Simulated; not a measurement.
# Rb2Br6Mn2, PBE: a self-consistent calculation at fixed positions

Program: an electronic-structure code (development build), plane waves with its own PAW datasets. The cell is disordered. It was generated, and needn't be a real material.

## Input

Lengths are in Å, energies in eV and positions fractional. Keys for the starting density, mixing and convergence are left out.

```yaml
crystal:
  lattice:
    - [7.549375, 1.619968, -0.890668]
    - [0.659136, 6.277807, 0.825886]
    - [-1.045411, -0.055498, 7.319745]
  atoms:
    - { symbol: Rb, position: [0.673863, 0.282947, 0.034698] }
    - { symbol: Rb, position: [0.404755, 0.906484, 0.727417] }
    - { symbol: Br, position: [0.010622, 0.879398, 0.399923] }
    - { symbol: Br, position: [0.126708, 0.402718, 0.299295] }
    - { symbol: Br, position: [0.279367, 0.669271, 0.102617] }
    - { symbol: Br, position: [0.87332, 0.409819, 0.51421] }
    - { symbol: Br, position: [0.87056, 0.777512, 0.705915] }
    - { symbol: Br, position: [0.534146, 0.329347, 0.514931] }
    - { symbol: Mn, position: [0.092095, 0.269398, 0.922873] }
    - { symbol: Mn, position: [0.436401, 0.999053, 0.262517] }
kpoints:
  mp_grid: { grid: [3, 3, 3], shift: [0.5, 0.0, 0.0] }
magnetization:
  spin_polarized: false
scf:
  occupations: { method: fermi_dirac }
  lower_state_search: "off"
hamiltonian:
  pseudopotentials: { kind: paw }
  xc: pbe
basis:
  ecutwfc: 420
```

## Result

- Free energy: -31025.9497 eV per cell, -3102.5950 eV per atom (its zero depends on the PAW datasets)
- Energy extrapolated to zero smearing: -31025.4632 eV per cell
- Valence electrons: 90
- k-points at the start of the run: 14
- Spin: not polarised

Electrons near each atom are the smooth valence density's integral over a sphere (radii in Å: Rb 1.40, Br 1.40, Mn 1.40). The spheres may overlap, only waves up to 11 Å⁻¹ are summed, and the values aren't ionic charges.

| Atom | Electrons |
|---|---|
| Rb 1 | 7.45 |
| Rb 2 | 7.45 |
| Br 3 | 6.00 |
| Br 4 | 5.93 |
| Br 5 | 5.98 |
| Br 6 | 5.96 |
| Br 7 | 5.97 |
| Br 8 | 6.01 |
| Mn 9 | 13.70 |
| Mn 10 | 13.72 |

Long-wave Fourier components of the smooth valence density, as its integral over the cell times exp(-iG·r), in electrons:

| h k l | d, Å | Re | Im |
|---|---|---|---|
| 1 0 0 | 7.098 | 0.87 | -11.2 |
| 0 0 1 | 7.019 | 1.86 | -7.51 |
| 0 1 0 | 5.974 | 6.63 | -13.0 |
| 1 0 -1 | 5.956 | 10.8 | -18.2 |
| 1 1 0 | 5.566 | -13.2 | -10.2 |
| 0 1 1 | 5.060 | -2.93 | -14.8 |
| 1 1 -1 | 4.477 | -4.86 | -8.23 |
| 1 0 1 | 4.381 | -4.01 | 1.71 |
| 1 1 1 | 4.254 | 5.24 | -5.93 |
| 0 1 -1 | 4.167 | -0.97 | -5.28 |
| 1 -1 -1 | 3.999 | 3.03 | 2.63 |
| 1 -1 0 | 3.970 | -15.8 | -1.34 |
| 2 0 -1 | 3.633 | -9.54 | -11.7 |
| 2 1 0 | 3.622 | -10.9 | 10.2 |

This state isn't known to be the ground state.
